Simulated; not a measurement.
# Sn4S4Se, r2SCAN: a self-consistent calculation at fixed positions

Program: an electronic-structure code (development build), plane waves with its own PAW datasets. The cell is a crystal's, with a point defect. It was generated, and needn't be a real material.

## Input

Lengths are in Å, energies in eV and positions fractional. Keys for the starting density, mixing and convergence are left out.

```yaml
crystal:
  lattice:
    - [11.483921, -0.020588, -0.204269]
    - [-0.007366, 4.008929, -0.034803]
    - [-0.076547, -0.036453, 4.355535]
  atoms:
    - { symbol: Sn, position: [0.124031, 0.25444, 0.098646] }
    - { symbol: Sn, position: [0.377901, 0.693543, 0.634559] }
    - { symbol: Sn, position: [0.628512, 0.240491, 0.447395] }
    - { symbol: Sn, position: [0.85112, 0.748882, 0.919505] }
    - { symbol: S, position: [0.83827, 0.309348, 0.539961] }
    - { symbol: S, position: [0.632851, 0.729857, 0.016544] }
    - { symbol: S, position: [0.334074, 0.263441, 0.031316] }
    - { symbol: S, position: [0.178136, 0.711415, 0.494261] }
    - { symbol: Se, position: [0.477713, 0.585115, 0.048539] }
kpoints:
  mp_grid: { grid: [2, 5, 4], shift: [0.5, 0.0, 0.0] }
magnetization:
  spin_polarized: true
scf:
  occupations: { method: fermi_dirac }
hamiltonian:
  pseudopotentials: { kind: paw }
  xc: r2scan
total_charge: 1
basis:
  ecutwfc: 500
```

## Result

- Free energy: -33260.4916 eV per cell, -3695.6102 eV per atom (its zero depends on the PAW datasets)
- Energy extrapolated to zero smearing: -33260.4610 eV per cell
- Valence electrons: 95
- k-points at the start of the run: 20
- Spin: collinear, with every site's spin moment under 0.01 μB

Electrons near each atom are the smooth valence density's integral over a sphere (radii in Å: Sn 1.40, S 1.32, Se 1.40). The spheres may overlap, only waves up to 11 Å⁻¹ are summed, and the values aren't ionic charges.

| Atom | Electrons |
|---|---|
| Sn 1 | 12.09 |
| Sn 2 | 12.58 |
| Sn 3 | 12.14 |
| Sn 4 | 12.12 |
| S 5 | 5.38 |
| S 6 | 5.95 |
| S 7 | 5.72 |
| S 8 | 5.35 |
| Se 9 | 16.38 |

Long-wave Fourier components of the smooth valence density, as its integral over the cell times exp(-iG·r), in electrons:

| h k l | d, Å | Re | Im |
|---|---|---|---|
| 1 0 0 | 11.479 | -17.9 | -1.43 |
| 2 0 0 | 5.739 | 2.35 | 3.36 |
| 0 0 1 | 4.353 | 13.3 | -0.90 |
| 1 0 -1 | 4.119 | 4.58 | -3.21 |
| 1 0 1 | 4.023 | 0.08 | -2.30 |
| 0 1 0 | 4.008 | -17.1 | 5.89 |
| 3 0 0 | 3.826 | -14.1 | -6.42 |
| 1 -1 0 | 3.789 | 11.8 | 12.0 |
| 1 1 0 | 3.780 | 11.5 | -4.09 |
| 2 0 -1 | 3.529 | 29.3 | 9.65 |
| 2 0 1 | 3.411 | -8.27 | 0.90 |
| 2 -1 0 | 3.293 | 16.6 | -10.6 |
| 2 1 0 | 3.280 | -33.5 | -2.09 |
| 0 1 -1 | 2.974 | 7.94 | 7.68 |

This state isn't known to be the ground state.
